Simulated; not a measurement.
# Bi2O4Br2Sr2, PBE: a self-consistent calculation at fixed positions

Program: an electronic-structure code (development build), plane waves with its own PAW datasets. The cell is disordered. It was generated, and needn't be a real material.

## Input

Lengths are in Å, energies in eV and positions fractional. Keys for the starting density, mixing and convergence are left out.

```yaml
crystal:
  lattice:
    - [6.743572, 0.289626, -0.030908]
    - [0.370691, 5.420195, 0.32644]
    - [-0.327022, -0.613091, 6.264483]
  atoms:
    - { symbol: Bi, position: [0.266175, 0.404117, 0.153218] }
    - { symbol: Bi, position: [0.720393, 0.520654, 0.76106] }
    - { symbol: O, position: [0.241243, 0.869185, 0.233601] }
    - { symbol: O, position: [0.664667, 0.59303, 0.159229] }
    - { symbol: O, position: [0.346852, 0.412126, 0.762499] }
    - { symbol: O, position: [0.915488, 0.74863, 0.049362] }
    - { symbol: Br, position: [0.841888, 0.181227, 0.09741] }
    - { symbol: Br, position: [0.512158, 0.949004, 0.970904] }
    - { symbol: Sr, position: [0.09627, 0.965876, 0.698808] }
    - { symbol: Sr, position: [0.580102, 0.02713, 0.472222] }
kpoints:
  mp_grid: { grid: [3, 4, 3], shift: [0.5, 0.0, 0.5] }
magnetization:
  spin_polarized: false
scf:
  occupations: { method: fermi_dirac }
  lower_state_search: "off"
hamiltonian:
  pseudopotentials: { kind: paw }
  xc: pbe
basis:
  ecutwfc: 420
```

## Result

- Free energy: -39710.3950 eV per cell, -3971.0395 eV per atom (its zero depends on the PAW datasets)
- Energy extrapolated to zero smearing: -39710.2877 eV per cell
- Valence electrons: 88
- k-points at the start of the run: 19
- Spin: not polarised

Electrons near each atom are the smooth valence density's integral over a sphere (radii in Å: Bi 1.40, O 0.95, Br 1.40, Sr 1.40). The spheres may overlap, only waves up to 11 Å⁻¹ are summed, and the values aren't ionic charges.

| Atom | Electrons |
|---|---|
| Bi 1 | 12.49 |
| Bi 2 | 12.70 |
| O 3 | 5.40 |
| O 4 | 5.35 |
| O 5 | 5.40 |
| O 6 | 5.36 |
| Br 7 | 6.04 |
| Br 8 | 6.14 |
| Sr 9 | 7.93 |
| Sr 10 | 8.02 |

Long-wave Fourier components of the smooth valence density, as the integral over the cell of the density times exp(-iG·r), in electrons:

| h k l | d, Å | Re | Im |
|---|---|---|---|
| 1 0 0 | 6.698 | -7.80 | 1.81 |
| 0 0 1 | 6.288 | 17.6 | -0.40 |
| 0 1 0 | 5.406 | -5.40 | 1.87 |
| 1 0 -1 | 4.719 | 13.3 | 0.04 |
| 1 0 1 | 4.460 | -5.95 | 0.47 |
| 1 1 0 | 4.449 | -2.09 | -0.38 |
| 0 1 -1 | 4.171 | -10.7 | 5.35 |
| 0 1 1 | 4.031 | -9.36 | -1.02 |
| 1 -1 0 | 4.000 | 10.1 | -7.57 |
| 1 1 -1 | 3.750 | -10.3 | -3.11 |
| 1 1 1 | 3.524 | 4.60 | 5.70 |
| 1 -1 -1 | 3.388 | -3.68 | -4.99 |
| 1 -1 1 | 3.362 | 17.6 | 7.22 |
| 2 0 0 | 3.349 | -16.4 | -4.10 |

This state isn't known to be the ground state.
